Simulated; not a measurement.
# I6B2, PBE: a self-consistent calculation at fixed positions

Program: an electronic-structure code (development build), plane waves with its own PAW datasets. The cell is a known structure type with other elements put in, at an estimated volume. It was generated, and needn't be a real material.

## Input

Lengths are in Å, energies in eV and positions fractional. Keys for the starting density, mixing and convergence are left out.

```yaml
crystal:
  lattice:
    - [3.523919, 6.103602, 0.0]
    - [-3.523919, 6.103602, 0.0]
    - [0.0, 0.0, 7.592655]
  atoms:
    - { symbol: I, position: [0.0455, 0.3308, 0.25] }
    - { symbol: I, position: [0.6692, 0.3763, 0.75] }
    - { symbol: I, position: [0.6237, 0.0455, 0.25] }
    - { symbol: I, position: [0.9545, 0.6692, 0.75] }
    - { symbol: I, position: [0.3308, 0.6237, 0.25] }
    - { symbol: I, position: [0.3763, 0.9545, 0.75] }
    - { symbol: B, position: [0.3333, 0.3334, 0.25] }
    - { symbol: B, position: [0.6666, 0.6667, 0.75] }
kpoints:
  mp_grid: { grid: [3, 3, 3], shift: [0.0, 0.0, 0.5] }
magnetization:
  spin_polarized: false
scf:
  occupations: { method: gaussian, width: 0.0108 }
  lower_state_search: "off"
hamiltonian:
  pseudopotentials: { kind: paw }
  xc: pbe
basis:
  ecutwfc: 420
```

## Result

- Free energy: -45389.2162 eV per cell, -5673.6520 eV per atom (its zero depends on the PAW datasets)
- Energy extrapolated to zero smearing: -45389.2162 eV per cell
- Valence electrons: 108
- k-points at the start of the run: 10
- Spin: not polarised

Electrons near each atom are the smooth valence density's integral over a sphere (radii in Å: I 1.40, B 1.15). The spheres may overlap, only waves up to 11 Å⁻¹ are summed, and the values aren't ionic charges.

| Atom | Electrons |
|---|---|
| I 1 | 15.22 |
| I 2 | 15.22 |
| I 3 | 15.22 |
| I 4 | 15.22 |
| I 5 | 15.22 |
| I 6 | 15.22 |
| B 7 | 3.12 |
| B 8 | 3.12 |

Long-wave Fourier components of the smooth valence density, as its integral over the cell times exp(-iG·r), in electrons:

| h k l | d, Å | Re | Im |
|---|---|---|---|
| 0 1 0 | 6.104 | -9.43 | 0.00 |
| 1 0 0 | 6.104 | -9.43 | 0.00 |
| 1 1 0 | 6.104 | -9.43 | 0.00 |
| 0 1 1 | 4.757 | -15.9 | 0.00 |
| 0 1 -1 | 4.757 | 15.9 | 0.00 |
| 1 0 1 | 4.757 | -15.9 | 0.00 |
| 1 0 -1 | 4.757 | 15.9 | 0.00 |
| 1 1 1 | 4.757 | 15.9 | 0.00 |
| 1 1 -1 | 4.757 | -15.9 | 0.00 |
| 0 0 2 | 3.796 | -75.4 | 0.00 |
| 1 -1 0 | 3.524 | -28.1 | 0.00 |
| 1 2 0 | 3.524 | -28.1 | 0.00 |
| 2 1 0 | 3.524 | -28.1 | 0.00 |
| 0 1 2 | 3.224 | 6.64 | 0.00 |

This state isn't known to be the ground state.
